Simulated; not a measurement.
# YbOs, PBE: a self-consistent calculation at fixed positions

Program: an electronic-structure code (development build), plane waves with its own PAW datasets. The cell is a known structure type with other elements put in, then strained and with its atoms displaced. It was generated, and needn't be a real material.

## Input

Lengths are in Å, energies in eV and positions fractional. Keys for the starting density, mixing and convergence are left out.

```yaml
crystal:
  lattice:
    - [-0.005243, 2.557148, 2.591882]
    - [2.551751, 0.016751, 2.569888]
    - [2.554154, 2.537556, 0.014349]
  atoms:
    - { symbol: Yb, position: [0.021207, 0.022289, 0.97959] }
    - { symbol: Os, position: [0.521182, 0.508781, 0.48274] }
kpoints:
  mp_grid: { grid: [6, 6, 6], shift: [0.0, 0.5, 0.0] }
magnetization:
  spin_polarized: false
scf:
  occupations: { method: fermi_dirac }
  lower_state_search: "off"
hamiltonian:
  pseudopotentials: { kind: paw }
  xc: pbe
basis:
  ecutwfc: 420
```

## Result

- Free energy: -25176.2505 eV per cell, -12588.1252 eV per atom (its zero depends on the PAW datasets)
- Energy extrapolated to zero smearing: -25176.1750 eV per cell
- Valence electrons: 40
- k-points at the start of the run: 108
- Spin: not polarised

Electrons near each atom are the smooth valence density's integral over a sphere (radii in Å: Yb 1.40, Os 1.40). The spheres may overlap, only waves up to 11 Å⁻¹ are summed, and the values aren't ionic charges.

| Atom | Electrons |
|---|---|
| Yb 1 | 22.93 |
| Os 2 | 15.25 |

Long-wave Fourier components of the smooth valence density, as its integral over the cell times exp(-iG·r), in electrons:

| h k l | d, Å | Re | Im |
|---|---|---|---|
| 1 0 0 | 2.969 | 7.20 | -0.97 |
| 1 1 1 | 2.961 | 7.12 | -1.64 |
| 0 0 1 | 2.939 | 7.18 | 1.10 |
| 0 1 0 | 2.936 | 7.11 | -1.77 |
| 1 1 0 | 2.574 | 21.8 | -5.42 |
| 0 1 1 | 2.556 | 22.3 | 0.23 |
| 1 0 1 | 2.539 | 22.1 | -0.26 |
| 2 1 1 | 1.820 | 14.2 | -3.78 |
| 1 0 -1 | 1.816 | 14.2 | -3.72 |
| 1 2 1 | 1.811 | 14.2 | -3.50 |
| 1 -1 0 | 1.802 | 14.5 | -0.25 |
| 1 1 2 | 1.800 | 14.5 | -0.06 |
| 0 1 -1 | 1.795 | 14.0 | -3.40 |
| 2 1 0 | 1.556 | 4.99 | -2.41 |

This state isn't known to be the ground state.
